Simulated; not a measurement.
# KAs2Li, a composed functional: a self-consistent calculation at fixed positions

Program: an electronic-structure code (development build), plane waves with its own PAW datasets. The cell is a known structure type with other elements put in, at an estimated volume, with no exact symmetry. It was generated, and needn't be a real material.

## Input

Lengths are in Å, energies in eV and positions fractional. Keys for the starting density, mixing and convergence are left out.

```yaml
crystal:
  lattice:
    - [-0.07393351, 3.38888647, 3.36648451]
    - [3.44845158, -0.06910553, 3.36165653]
    - [3.57604231, 3.51165023, -0.19669626]
  atoms:
    - { symbol: K, position: [0.448943, 0.480709, 0.525108] }
    - { symbol: As, position: [0.292807, 0.270114, 0.191976] }
    - { symbol: As, position: [0.703591, 0.765435, 0.78519] }
    - { symbol: Li, position: [0.953215, 0.980821, 0.98067] }
kpoints:
  mp_grid: { grid: [5, 5, 4], shift: [0.0, 0.5, 0.0] }
magnetization:
  spin_polarized: false
scf:
  occupations: { method: fermi_dirac }
  lower_state_search: "off"
hamiltonian:
  pseudopotentials: { kind: paw }
  xc:
    exchange: { pbe: { weight: 1.0, kappa: 0.508, mu: 0.1522 } }
    correlation: { pbe: { weight: 1.0, beta: 0.0789 } }
basis:
  ecutwfc: 420
```

## Result

- Free energy: -11350.7589 eV per cell, -2837.6897 eV per atom (its zero depends on the PAW datasets)
- Energy extrapolated to zero smearing: -11350.7178 eV per cell
- Valence electrons: 42
- k-points at the start of the run: 51
- Spin: not polarised

Electrons near each atom are the smooth valence density's integral over a sphere (radii in Å: K 1.40, As 1.40, Li 1.40). The spheres may overlap, only waves up to 11 Å⁻¹ are summed, and the values aren't ionic charges.

| Atom | Electrons |
|---|---|
| K 1 | 8.05 |
| As 2 | 13.76 |
| As 3 | 13.77 |
| Li 4 | 2.64 |

Long-wave Fourier components of the smooth valence density, as its integral over the cell times exp(-iG·r), in electrons:

| h k l | d, Å | Re | Im |
|---|---|---|---|
| 0 0 1 | 4.212 | 2.70 | 1.79 |
| 1 0 0 | 4.018 | -10.4 | -1.41 |
| 0 1 0 | 4.014 | -4.43 | -0.46 |
| 1 1 1 | 3.906 | -4.05 | -0.62 |
| 0 1 1 | 3.545 | -13.6 | 1.13 |
| 1 0 1 | 3.481 | -14.3 | -0.08 |
| 1 1 0 | 3.454 | -13.9 | 5.33 |
| 1 0 -1 | 2.547 | 20.3 | 1.34 |
| 0 1 -1 | 2.522 | 22.2 | -1.92 |
| 1 1 2 | 2.500 | 22.1 | 2.25 |
| 1 -1 0 | 2.468 | 22.1 | 3.13 |
| 1 2 1 | 2.406 | 21.6 | 0.17 |
| 2 1 1 | 2.388 | 20.3 | 3.12 |
| 0 1 2 | 2.183 | -10.3 | 0.93 |

This state isn't known to be the ground state.
